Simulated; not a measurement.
# LuSn3, a composed functional: a self-consistent calculation at fixed positions

Program: an electronic-structure code (development build), plane waves with its own PAW datasets. The cell is a known structure type with other elements put in, then strained and with its atoms displaced. It was generated, and needn't be a real material.

## Input

Lengths are in Å, energies in eV and positions fractional. Keys for the starting density, mixing and convergence are left out.

```yaml
crystal:
  lattice:
    - [4.671794, -0.035929, 0.008232]
    - [-0.035929, 4.675006, -0.217768]
    - [0.008232, -0.217768, 4.452033]
  atoms:
    - { symbol: Lu, position: [0.993743, 0.990847, 0.905698] }
    - { symbol: Sn, position: [0.978909, 0.497971, 0.529362] }
    - { symbol: Sn, position: [0.444755, 0.966634, 0.465018] }
    - { symbol: Sn, position: [0.493246, 0.555657, 0.081319] }
kpoints:
  mp_grid: { grid: [2, 2, 3], shift: [0, 0, 0] }
magnetization:
  spin_polarized: false
scf:
  occupations: { method: fermi_dirac }
hamiltonian:
  pseudopotentials: { kind: paw }
  xc: { preset: r2scan0, exx: 0.272 }
basis:
  ecutwfc: 500
```

## Result

The hybrid ran on the mesh above. Its free energy and density were then corrected to a 4×4×4 mesh, by adding the change that an r2SCAN run showed between the two meshes.

- Free energy: -32853.6144 eV per cell, -8213.4036 eV per atom (its zero depends on the PAW datasets)
- Valence electrons: 67
- k-points at the start of the run: 8
- Spin: not polarised

Electrons near each atom are the smooth valence density's integral over a sphere (radii in Å: Lu 1.40, Sn 1.40). The spheres may overlap, only waves up to 11 Å⁻¹ are summed, and the values aren't ionic charges.

| Atom | Electrons |
|---|---|
| Lu 1 | 22.90 |
| Sn 2 | 12.36 |
| Sn 3 | 12.49 |
| Sn 4 | 12.41 |

Long-wave Fourier components of the smooth valence density, as the integral over the cell of the density times exp(-iG·r), in electrons:

| h k l | d, Å | Re | Im |
|---|---|---|---|
| 1 0 0 | 4.671 | 10.5 | -1.94 |
| 0 1 0 | 4.658 | 10.4 | 7.04 |
| 0 0 1 | 4.437 | 5.33 | 5.97 |
| 0 1 -1 | 3.377 | 6.63 | -8.96 |
| 1 -1 0 | 3.324 | 8.70 | 0.73 |
| 1 1 0 | 3.274 | 10.1 | -6.84 |
| 1 0 1 | 3.221 | 5.27 | 19.6 |
| 1 0 -1 | 3.213 | 8.04 | -15.6 |
| 0 1 1 | 3.070 | 8.85 | 11.9 |
| 1 -1 1 | 2.754 | 35.7 | 10.1 |
| 1 1 -1 | 2.720 | 35.6 | -1.29 |
| 1 -1 -1 | 2.575 | 30.7 | -1.85 |
| 1 1 1 | 2.556 | 28.5 | 9.33 |
| 2 0 0 | 2.336 | 31.8 | 7.42 |

This state isn't known to be the ground state.
